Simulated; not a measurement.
# Ti2Se4, r2SCAN0: a self-consistent calculation at fixed positions

Program: an electronic-structure code (development build), plane waves with its own PAW datasets. The cell is a known structure type with other elements put in, at an estimated volume. It was generated, and needn't be a real material.

## Input

Lengths are in Å, energies in eV and positions fractional. Keys for the starting density, mixing and convergence are left out.

```yaml
crystal:
  lattice:
    - [3.268994, 0.0, 0.0]
    - [-1.634497, 2.831036, 0.0]
    - [0.0, 0.0, 12.908641]
  atoms:
    - { symbol: Ti, position: [0.33333, 0.66667, 0.25], spin: 1.0 }
    - { symbol: Ti, position: [0.66666, 0.33333, 0.75], spin: 1.0 }
    - { symbol: Se, position: [0.33333, 0.66667, 0.6211] }
    - { symbol: Se, position: [0.66666, 0.33333, 0.1211] }
    - { symbol: Se, position: [0.33333, 0.66667, 0.8789] }
    - { symbol: Se, position: [0.66667, 0.33334, 0.3789] }
kpoints:
  mp_grid: { grid: [4, 4, 1], shift: [0, 0, 0] }
magnetization:
  spin_polarized: true
scf:
  occupations: { method: fermi_dirac }
hamiltonian:
  pseudopotentials: { kind: paw }
  xc: r2scan0
basis:
  ecutwfc: 500
```

## Result

The hybrid ran on the mesh above. Its free energy and density were then corrected to a 6×6×2 mesh, by adding the change that an r2SCAN run showed between the two meshes.

- Free energy: -26921.9525 eV per cell, -4486.9921 eV per atom (its zero depends on the PAW datasets)
- Valence electrons: 88
- k-points at the start of the run: 4
- Spin: collinear, with every site's spin moment under 0.01 μB

Electrons near each atom are the smooth valence density's integral over a sphere (radii in Å: Ti 1.40, Se 1.40). The spheres may overlap, only waves up to 11 Å⁻¹ are summed, and the values aren't ionic charges.

| Atom | Electrons |
|---|---|
| Ti 1 | 11.14 |
| Ti 2 | 11.14 |
| Se 3 | 15.22 |
| Se 4 | 15.22 |
| Se 5 | 15.22 |
| Se 6 | 15.22 |

Long-wave Fourier components of the smooth valence density, as the integral over the cell of the density times exp(-iG·r), in electrons:

| h k l | d, Å | Re | Im |
|---|---|---|---|
| 0 0 2 | 6.454 | -18.0 | 0.00 |
| 0 0 4 | 3.227 | -30.4 | 0.00 |
| 0 1 0 | 2.831 | -28.1 | 0.00 |
| 1 0 0 | 2.831 | -28.1 | 0.00 |
| 1 -1 0 | 2.831 | -28.1 | 0.00 |
| 0 1 1 | 2.765 | -13.0 | 0.00 |
| 0 1 -1 | 2.765 | 13.0 | 0.00 |
| 1 0 1 | 2.765 | 13.0 | 0.00 |
| 1 0 -1 | 2.765 | -13.0 | 0.00 |
| 1 -1 1 | 2.765 | -13.0 | 0.00 |
| 1 -1 -1 | 2.765 | 13.0 | 0.00 |
| 0 1 2 | 2.593 | 5.57 | 0.00 |
| 0 1 -2 | 2.593 | 5.57 | 0.00 |
| 1 0 2 | 2.593 | 5.57 | 0.00 |

This state isn't known to be the ground state.
